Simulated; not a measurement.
# Cu2S2, PBE +U: a self-consistent calculation at fixed positions

Program: an electronic-structure code (development build), plane waves with its own PAW datasets. The cell is a known structure type with other elements put in, at an estimated volume. It was generated, and needn't be a real material.

## Input

Lengths are in Å, energies in eV and positions fractional. Keys for the starting density, mixing and convergence are left out.

```yaml
crystal:
  lattice:
    - [4.97879849, 2.48939925, 2.48939925]
    - [2.48939925, 4.97879849, 2.48939925]
    - [2.48939925, 2.48939925, 4.97879849]
  atoms:
    - { symbol: Cu, position: [0.0, 0.0, 0.0], spin: 1.0 }
    - { symbol: Cu, position: [0.5, 0.5, 0.5], spin: 1.0 }
    - { symbol: S, position: [0.25, 0.25, 0.25] }
    - { symbol: S, position: [0.75, 0.75, 0.75] }
kpoints:
  mp_grid: { grid: [6, 6, 6], shift: [0.5, 0.5, 0.5] }
magnetization:
  spin_polarized: true
scf:
  occupations: { method: fermi_dirac, width: 0.0255 }
hamiltonian:
  pseudopotentials: { kind: paw }
  xc: pbe
  hubbard:
    projectors: all-electron-ortho-atomic
    sites: [{ species: Cu, l: d, u_eff: 3.06 }]
basis:
  ecutwfc: 420
```

## Result

- Free energy: -15053.7197 eV per cell, -3763.4299 eV per atom (its zero depends on the PAW datasets)
- Energy extrapolated to zero smearing: -15053.7168 eV per cell
- Valence electrons: 50
- k-points at the start of the run: 28
- Spin: collinear, with every site's spin moment under 0.01 μB

Electrons near each atom are the smooth valence density's integral over a sphere (radii in Å: Cu 1.40, S 1.32). The spheres may overlap, only waves up to 11 Å⁻¹ are summed, and the values aren't ionic charges.

| Atom | Electrons |
|---|---|
| Cu 1 | 18.49 |
| Cu 2 | 18.49 |
| S 3 | 5.27 |
| S 4 | 5.27 |

Long-wave Fourier components of the smooth valence density, as its integral over the cell times exp(-iG·r), in electrons:

| h k l | d, Å | Re | Im |
|---|---|---|---|
| 2 2 2 | 2.874 | 23.7 | 0.00 |
| 0 1 1 | 2.874 | 23.7 | 0.00 |
| 1 0 1 | 2.874 | 23.7 | 0.00 |
| 1 1 0 | 2.874 | 23.7 | 0.00 |
| 1 1 2 | 2.489 | 29.9 | 0.00 |
| 1 2 1 | 2.489 | 29.9 | 0.00 |
| 2 1 1 | 2.489 | 29.9 | 0.00 |
| 2 3 3 | 1.760 | 21.2 | 0.00 |
| 3 2 3 | 1.760 | 21.2 | 0.00 |
| 3 3 2 | 1.760 | 21.2 | 0.00 |
| 0 1 -1 | 1.760 | 21.2 | 0.00 |
| 1 0 -1 | 1.760 | 21.2 | 0.00 |
| 1 -1 0 | 1.760 | 21.2 | 0.00 |
| 3 3 4 | 1.501 | 17.3 | 0.00 |

This state isn't known to be the ground state.
